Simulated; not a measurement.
# ZnO4C4H5, a composed functional: a self-consistent calculation at fixed positions

Program: an electronic-structure code (development build), plane waves with its own PAW datasets. The cell is a crystal's, with a point defect. It was generated, and needn't be a real material.

## Input

Lengths are in Å, energies in eV and positions fractional. Keys for the starting density, mixing and convergence are left out.

```yaml
crystal:
  lattice:
    - [4.00582, 3.095633, -0.034014]
    - [3.893501, -2.953269, -0.027107]
    - [2.115185, 0.044103, -6.063469]
  atoms:
    - { symbol: Zn, position: [0.999508, 0.003485, 0.007653] }
    - { symbol: O, position: [0.807717, 0.201991, 0.741655] }
    - { symbol: O, position: [0.785698, 0.196416, 0.255712] }
    - { symbol: C, position: [0.390459, 0.416506, 0.584022] }
    - { symbol: C, position: [0.585099, 0.608308, 0.417947] }
    - { symbol: H, position: [0.225603, 0.545171, 0.673537] }
    - { symbol: H, position: [0.454578, 0.76536, 0.325903] }
    - { symbol: H, position: [0.296109, 0.299848, 0.507229] }
    - { symbol: H, position: [0.692185, 0.694628, 0.497215] }
    - { symbol: C, position: [0.532149, 0.19242, 0.757793] }
    - { symbol: C, position: [0.812814, 0.459808, 0.230059] }
    - { symbol: O, position: [0.414399, 0.011508, 0.894511] }
    - { symbol: O, position: [0.999849, 0.594363, 0.086148] }
    - { symbol: H, position: [0.005005, 0.931908, 0.497291] }
kpoints:
  mp_grid: { grid: [4, 4, 3], shift: [0.0, 0.5, 0.0] }
magnetization:
  spin_polarized: false
scf:
  occupations: { method: fermi_dirac }
  lower_state_search: "off"
hamiltonian:
  pseudopotentials: { kind: paw }
  xc: { exchange: { slater: 0.83, rpbe: 0.17 }, correlation: lda }
total_charge: -2
basis:
  ecutwfc: 420
```

## Result

- Free energy: -6548.7164 eV per cell, -467.7655 eV per atom (its zero depends on the PAW datasets)
- Energy extrapolated to zero smearing: -6548.6433 eV per cell
- Valence electrons: 59
- k-points at the start of the run: 24
- Spin: not polarised

Electrons near each atom are the smooth valence density's integral over a sphere (radii in Å: Zn 1.40, O 0.95, C 1.06, H 0.66). The spheres may overlap, only waves up to 11 Å⁻¹ are summed, and the values aren't ionic charges.

| Atom | Electrons |
|---|---|
| Zn 1 | 11.74 |
| O 2 | 5.81 |
| O 3 | 5.93 |
| C 4 | 4.74 |
| C 5 | 4.70 |
| H 6 | 0.94 |
| H 7 | 0.94 |
| H 8 | 0.86 |
| H 9 | 0.91 |
| C 10 | 5.44 |
| C 11 | 5.30 |
| O 12 | 6.06 |
| O 13 | 5.94 |
| H 14 | 0.59 |

Long-wave Fourier components of the smooth valence density, as its integral over the cell times exp(-iG·r), in electrons:

| h k l | d, Å | Re | Im |
|---|---|---|---|
| 0 0 1 | 6.047 | 10.2 | 0.13 |
| 1 0 0 | 4.771 | 6.75 | 9.50 |
| 0 1 0 | 4.615 | 6.84 | -9.42 |
| 1 0 1 | 4.218 | 20.7 | -9.43 |
| 0 1 1 | 4.102 | 19.7 | 8.38 |
| 1 1 1 | 3.786 | -5.36 | -1.17 |
| 1 1 0 | 3.718 | 11.7 | 0.91 |
| 1 0 -1 | 3.403 | 7.81 | 5.98 |
| 0 1 -1 | 3.349 | 7.23 | -5.67 |
| 0 0 2 | 3.023 | 2.25 | -0.90 |
| 1 -1 0 | 3.023 | -2.39 | -1.76 |
| 1 1 2 | 2.864 | 6.03 | -0.99 |
| 1 0 2 | 2.849 | 6.76 | -19.9 |
| 0 1 2 | 2.810 | 4.33 | 19.0 |

This state isn't known to be the ground state.
